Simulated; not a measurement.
# S6B2Tl2, PBE: a self-consistent calculation at fixed positions

Program: an electronic-structure code (development build), plane waves with its own PAW datasets. The cell is a known structure type with other elements put in, at an estimated volume. It was generated, and needn't be a real material.

## Input

Lengths are in Å, energies in eV and positions fractional. Keys for the starting density, mixing and convergence are left out.

```yaml
crystal:
  lattice:
    - [-2.749688, 0.0, 6.210886]
    - [5.956817, 0.0, 0.0]
    - [1.603564, 5.84891, 3.105443]
  atoms:
    - { symbol: S, position: [0.07831, 0.09689, 0.86722] }
    - { symbol: S, position: [0.94553, 0.46411, 0.13278] }
    - { symbol: B, position: [0.7241, 0.8051, 0.0478] }
    - { symbol: B, position: [0.7719, 0.3529, 0.9522] }
    - { symbol: S, position: [0.51661, 0.96001, 0.10538] }
    - { symbol: S, position: [0.62199, 0.56539, 0.89462] }
    - { symbol: S, position: [0.69343, 0.57983, 0.33474] }
    - { symbol: S, position: [0.02817, 0.41457, 0.66526] }
    - { symbol: Tl, position: [0.11348, 0.0855, 0.35108] }
    - { symbol: Tl, position: [0.46456, 0.93658, 0.64892] }
kpoints:
  mp_grid: { grid: [4, 4, 3], shift: [0.5, 0.5, 0.5] }
magnetization:
  spin_polarized: false
scf:
  occupations: { method: fermi_dirac }
  lower_state_search: "off"
hamiltonian:
  pseudopotentials: { kind: paw }
  xc: pbe
basis:
  ecutwfc: 420
```

## Result

- Free energy: -28615.6431 eV per cell, -2861.5643 eV per atom (its zero depends on the PAW datasets)
- Energy extrapolated to zero smearing: -28615.6427 eV per cell
- Valence electrons: 68
- k-points at the start of the run: 24
- Spin: not polarised

Electrons near each atom are the smooth valence density's integral over a sphere (radii in Å: S 1.32, B 1.15, Tl 1.40). The spheres may overlap, only waves up to 11 Å⁻¹ are summed, and the values aren't ionic charges.

| Atom | Electrons |
|---|---|
| S 1 | 5.28 |
| S 2 | 5.28 |
| B 3 | 2.99 |
| B 4 | 2.99 |
| S 5 | 5.45 |
| S 6 | 5.45 |
| S 7 | 5.29 |
| S 8 | 5.29 |
| Tl 9 | 11.14 |
| Tl 10 | 11.14 |

Long-wave Fourier components of the smooth valence density, as the integral over the cell of the density times exp(-iG·r), in electrons:

| h k l | d, Å | Re | Im |
|---|---|---|---|
| 0 0 1 | 5.849 | 1.07 | 0.00 |
| 1 0 0 | 5.486 | 1.03 | 2.06 |
| 1 0 1 | 5.486 | 1.03 | 2.07 |
| 0 1 0 | 4.938 | 9.15 | -1.67 |
| 0 1 1 | 4.938 | -9.15 | 1.67 |
| 1 -1 1 | 3.925 | -5.05 | -9.81 |
| 1 -1 -1 | 3.925 | 5.05 | 9.81 |
| 1 0 2 | 3.302 | -1.38 | 13.8 |
| 1 0 -1 | 3.302 | -1.39 | 13.8 |
| 2 -1 0 | 3.213 | 12.3 | -1.58 |
| 2 -1 1 | 3.213 | -12.3 | 1.58 |
| 0 1 -1 | 3.171 | -3.99 | 0.35 |
| 0 1 2 | 3.171 | 3.99 | -0.35 |
| 2 0 1 | 3.105 | -7.37 | 6.86 |

This state isn't known to be the ground state.
